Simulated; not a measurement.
# B3Ag2, PBE: a self-consistent calculation at fixed positions

Program: an electronic-structure code (development build), plane waves with its own PAW datasets. The cell is a crystal's, with a point defect. It was generated, and needn't be a real material.

## Input

Lengths are in Å, energies in eV and positions fractional. Keys for the starting density, mixing and convergence are left out.

```yaml
crystal:
  lattice:
    - [4.355912, 2.566182, 0.104774]
    - [-1.499268, 2.648104, -0.011749]
    - [0.062922, 0.021676, 3.150957]
  atoms:
    - { symbol: B, position: [0.158498, 0.501693, 0.493603] }
    - { symbol: B, position: [0.336768, 0.9953, 0.495789] }
    - { symbol: B, position: [0.825608, 0.504032, 0.493989] }
    - { symbol: Ag, position: [0.002245, 0.989718, 0.977494] }
    - { symbol: Ag, position: [0.498254, 0.491275, 0.991408] }
kpoints:
  mp_grid: { grid: [4, 6, 6], shift: [0.0, 0.5, 0.0] }
magnetization:
  spin_polarized: false
scf:
  occupations: { method: fermi_dirac }
  lower_state_search: "off"
hamiltonian:
  pseudopotentials: { kind: paw }
  xc: pbe
basis:
  ecutwfc: 420
```

## Result

- Free energy: -15642.7120 eV per cell, -3128.5424 eV per atom (its zero depends on the PAW datasets)
- Energy extrapolated to zero smearing: -15642.6789 eV per cell
- Valence electrons: 47
- k-points at the start of the run: 72
- Spin: not polarised

Electrons near each atom are the smooth valence density's integral over a sphere (radii in Å: B 1.15, Ag 1.40). The spheres may overlap, only waves up to 11 Å⁻¹ are summed, and the values aren't ionic charges.

| Atom | Electrons |
|---|---|
| B 1 | 3.54 |
| B 2 | 3.15 |
| B 3 | 2.94 |
| Ag 4 | 18.65 |
| Ag 5 | 18.56 |

Long-wave Fourier components of the smooth valence density, as its integral over the cell times exp(-iG·r), in electrons:

| h k l | d, Å | Re | Im |
|---|---|---|---|
| 1 0 0 | 5.052 | 1.11 | -2.24 |
| 0 0 1 | 3.149 | 21.3 | 2.39 |
| 0 1 0 | 3.042 | -1.45 | 0.22 |
| 1 0 1 | 2.724 | -0.72 | 1.78 |
| 1 1 0 | 2.627 | 20.9 | 0.38 |
| 1 0 -1 | 2.624 | -0.66 | -0.22 |
| 1 -1 0 | 2.586 | 20.6 | -2.28 |
| 2 0 0 | 2.526 | 20.3 | 0.58 |
| 0 1 -1 | 2.197 | 0.79 | -0.81 |
| 0 1 1 | 2.179 | 0.66 | 0.91 |
| 1 1 1 | 2.031 | 17.6 | 3.08 |
| 1 -1 1 | 2.027 | 17.8 | 1.07 |
| 2 0 1 | 2.011 | 17.5 | 1.31 |
| 1 1 -1 | 2.003 | 17.4 | -0.32 |

This state isn't known to be the ground state.
